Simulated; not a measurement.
# Li2O8P2Ni2, LDA: a self-consistent calculation at fixed positions

Program: an electronic-structure code (development build), plane waves with its own PAW datasets. The cell matches entry 7222396 of the Crystallography Open Database, at 0.982 times its volume per atom.

## Input

Lengths are in Å, energies in eV and positions fractional. Keys for the starting density, mixing and convergence are left out.

```yaml
crystal:
  lattice:
    - [2.663034, 4.039382, 0.0]
    - [2.663034, -4.039382, 0.0]
    - [0.0, 0.0, -6.087601]
  atoms:
    - { symbol: Li, position: [0.675, 0.325, 0.75] }
    - { symbol: Li, position: [0.325, 0.675, 0.25] }
    - { symbol: O, position: [0.246, 0.754, 0.956] }
    - { symbol: O, position: [0.754, 0.246, 0.456] }
    - { symbol: O, position: [0.754, 0.246, 0.044] }
    - { symbol: O, position: [0.246, 0.754, 0.544] }
    - { symbol: P, position: [0.3504, 0.6496, 0.75] }
    - { symbol: P, position: [0.6496, 0.3504, 0.25] }
    - { symbol: O, position: [0.693, 0.761, 0.75] }
    - { symbol: O, position: [0.307, 0.239, 0.25] }
    - { symbol: O, position: [0.761, 0.693, 0.25] }
    - { symbol: O, position: [0.239, 0.307, 0.75] }
    - { symbol: Ni, position: [0.0, 0.0, 0.0] }
    - { symbol: Ni, position: [0.0, 0.0, 0.5] }
kpoints:
  mp_grid: { grid: [4, 4, 3], shift: [0.5, 0.5, 0.0] }
magnetization:
  spin_polarized: false
scf:
  occupations: { method: cold, width: 0.022 }
  lower_state_search: "off"
hamiltonian:
  pseudopotentials: { kind: paw }
  xc: lda
basis:
  ecutwfc: 420
```

## Result

- Free energy: -17848.9100 eV per cell, -1274.9221 eV per atom (its zero depends on the PAW datasets)
- Energy extrapolated to zero smearing: -17848.9095 eV per cell
- Valence electrons: 100
- k-points at the start of the run: 12
- Spin: not polarised

Electrons near each atom are the smooth valence density's integral over a sphere (radii in Å: Li 1.40, O 0.95, P 1.39, Ni 1.38). The spheres may overlap, only waves up to 11 Å⁻¹ are summed, and the values aren't ionic charges.

| Atom | Electrons |
|---|---|
| Li 1 | 3.61 |
| Li 2 | 3.61 |
| O 3 | 5.92 |
| O 4 | 5.92 |
| O 5 | 5.92 |
| O 6 | 5.92 |
| P 7 | 10.26 |
| P 8 | 10.26 |
| O 9 | 5.88 |
| O 10 | 5.88 |
| O 11 | 5.88 |
| O 12 | 5.88 |
| Ni 13 | 17.65 |
| Ni 14 | 17.65 |

Long-wave Fourier components of the smooth valence density, as its integral over the cell times exp(-iG·r), in electrons:

| h k l | d, Å | Re | Im |
|---|---|---|---|
| 0 1 0 | 4.447 | 23.1 | 0.00 |
| 1 0 0 | 4.447 | 23.1 | 0.00 |
| 1 -1 0 | 4.039 | 24.1 | 0.00 |
| 0 1 1 | 3.591 | -5.81 | 0.00 |
| 0 1 -1 | 3.591 | 5.81 | 0.00 |
| 1 0 1 | 3.591 | 5.81 | 0.00 |
| 1 0 -1 | 3.591 | -5.81 | 0.00 |
| 1 -1 1 | 3.366 | -8.06 | 0.00 |
| 1 -1 -1 | 3.366 | 8.06 | 0.00 |
| 0 0 2 | 3.044 | 17.8 | 0.00 |
| 1 1 0 | 2.663 | 31.9 | 0.00 |
| 0 1 2 | 2.512 | 29.9 | 0.00 |
| 0 1 -2 | 2.512 | 29.9 | 0.00 |
| 1 0 2 | 2.512 | 29.9 | 0.00 |

This state isn't known to be the ground state.
